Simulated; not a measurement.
# P4F10, r2SCAN: a self-consistent calculation at fixed positions

Program: an electronic-structure code (development build), plane waves with its own PAW datasets. The cell is a known structure type with other elements put in, at an estimated volume. It was generated, and needn't be a real material.

## Input

Lengths are in Å, energies in eV and positions fractional. Keys for the starting density, mixing and convergence are left out.

```yaml
crystal:
  lattice:
    - [0.0, 4.365873, 2.832572]
    - [0.0, -4.365873, 2.832572]
    - [8.776939, 0.0, -2.832572]
  atoms:
    - { symbol: P, position: [0.34417, 0.00537, 0.34954] }
    - { symbol: P, position: [0.65583, 0.99463, 0.65046] }
    - { symbol: P, position: [0.74463, 0.90583, 0.15046] }
    - { symbol: P, position: [0.75537, 0.59417, 0.84954] }
    - { symbol: F, position: [0.51308, 0.34308, 0.38796] }
    - { symbol: F, position: [0.95512, 0.12512, 0.61204] }
    - { symbol: F, position: [0.87512, 0.20512, 0.11204] }
    - { symbol: F, position: [0.09308, 0.76308, 0.88796] }
    - { symbol: F, position: [0.45859, 0.81943, 0.22682] }
    - { symbol: F, position: [0.59261, 0.23177, 0.77318] }
    - { symbol: F, position: [0.98177, 0.84261, 0.27318] }
    - { symbol: F, position: [0.56943, 0.70859, 0.72682] }
    - { symbol: F, position: [0.3566, 0.8566, 0.5] }
    - { symbol: F, position: [0.6066, 0.6066, 0.0] }
kpoints:
  mp_grid: { grid: [4, 4, 2], shift: [0.0, 0.0, 0.5] }
magnetization:
  spin_polarized: false
scf:
  occupations: { method: gaussian, width: 0.2034 }
  lower_state_search: "off"
hamiltonian:
  pseudopotentials: { kind: paw }
  xc: r2scan
basis:
  ecutwfc: 500
```

## Result

- Free energy: -11106.7035 eV per cell, -793.3360 eV per atom (its zero depends on the PAW datasets)
- Energy extrapolated to zero smearing: -11106.5828 eV per cell
- Valence electrons: 90
- k-points at the start of the run: 10
- Spin: not polarised

Electrons near each atom are the smooth valence density's integral over a sphere (radii in Å: P 1.39, F 0.96). The spheres may overlap, only waves up to 11 Å⁻¹ are summed, and the values aren't ionic charges.

| Atom | Electrons |
|---|---|
| P 1 | 7.88 |
| P 2 | 7.88 |
| P 3 | 7.88 |
| P 4 | 7.88 |
| F 5 | 6.85 |
| F 6 | 6.85 |
| F 7 | 6.85 |
| F 8 | 6.85 |
| F 9 | 6.94 |
| F 10 | 6.94 |
| F 11 | 6.94 |
| F 12 | 6.94 |
| F 13 | 6.92 |
| F 14 | 6.92 |

Long-wave Fourier components of the smooth valence density, as its integral over the cell times exp(-iG·r), in electrons:

| h k l | d, Å | Re | Im |
|---|---|---|---|
| 0 1 0 | 4.587 | 13.3 | 13.2 |
| 0 1 -1 | 4.587 | -13.2 | 13.3 |
| 1 0 0 | 4.587 | -13.2 | 13.3 |
| 1 0 -1 | 4.587 | 13.3 | 13.2 |
| 0 0 2 | 4.388 | -10.7 | 0.00 |
| 1 -1 1 | 3.909 | 3.93 | 0.00 |
| 1 -1 -1 | 3.909 | 3.93 | 0.00 |
| 0 1 1 | 3.689 | -7.60 | 0.59 |
| 0 1 -2 | 3.689 | 0.59 | 7.60 |
| 1 0 1 | 3.689 | 0.59 | 7.60 |
| 1 0 -2 | 3.689 | -7.60 | 0.59 |
| 1 -1 2 | 3.095 | 29.4 | 0.00 |
| 1 -1 -2 | 3.095 | -29.4 | 0.00 |
| 0 1 2 | 2.824 | -11.8 | -12.0 |

This state isn't known to be the ground state.
